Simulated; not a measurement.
# BiBa2Tl2, BLYP: a self-consistent calculation at fixed positions

Program: an electronic-structure code (development build), plane waves with its own PAW datasets. The cell is disordered. It was generated, and needn't be a real material.

## Input

Lengths are in Å, energies in eV and positions fractional. Keys for the starting density, mixing and convergence are left out.

```yaml
crystal:
  lattice:
    - [5.611219, 0.017828, 0.477766]
    - [-0.312362, 5.433758, 0.143552]
    - [0.819562, 0.59652, 6.827178]
  atoms:
    - { symbol: Bi, position: [0.370845, 0.975374, 0.873205] }
    - { symbol: Ba, position: [0.255577, 0.432308, 0.199607] }
    - { symbol: Ba, position: [0.936692, 0.872522, 0.578898] }
    - { symbol: Tl, position: [0.820665, 0.320676, 0.91084] }
    - { symbol: Tl, position: [0.398009, 0.498289, 0.663783] }
kpoints:
  mp_grid: { grid: [4, 4, 3], shift: [0.0, 0.0, 0.0] }
magnetization:
  spin_polarized: false
scf:
  occupations: { method: tetrahedron }
  lower_state_search: "off"
hamiltonian:
  pseudopotentials: { kind: paw }
  xc: blyp
basis:
  ecutwfc: 420
```

## Result

- Free energy: -47307.1646 eV per cell, -9461.4329 eV per atom (its zero depends on the PAW datasets)
- Valence electrons: 61
- k-points at the start of the run: 26
- Spin: not polarised

Electrons near each atom are the smooth valence density's integral over a sphere (radii in Å: Bi 1.40, Ba 1.40, Tl 1.40). The spheres may overlap, only waves up to 11 Å⁻¹ are summed, and the values aren't ionic charges.

| Atom | Electrons |
|---|---|
| Bi 1 | 12.98 |
| Ba 2 | 7.39 |
| Ba 3 | 7.39 |
| Tl 4 | 11.33 |
| Tl 5 | 11.39 |

Long-wave Fourier components of the smooth valence density, as its integral over the cell times exp(-iG·r), in electrons:

| h k l | d, Å | Re | Im |
|---|---|---|---|
| 0 0 1 | 6.711 | 8.54 | 21.4 |
| 1 0 0 | 5.499 | -6.32 | -9.78 |
| 0 1 0 | 5.399 | -4.60 | -5.66 |
| 1 0 1 | 4.772 | -3.47 | -6.35 |
| 0 1 1 | 4.474 | 3.18 | -6.12 |
| 1 -1 0 | 4.006 | -2.86 | 1.64 |
| 0 1 -1 | 3.982 | 4.56 | -13.3 |
| 1 0 -1 | 3.874 | -1.94 | 7.54 |
| 1 1 0 | 3.716 | 6.47 | -0.76 |
| 1 1 1 | 3.610 | 1.95 | -9.00 |
| 1 -1 1 | 3.542 | -13.8 | -7.63 |
| 0 0 2 | 3.356 | -1.31 | 2.79 |
| 1 -1 -1 | 3.346 | -21.6 | 0.05 |
| 1 0 2 | 3.175 | 1.53 | 8.14 |

This state isn't known to be the ground state.
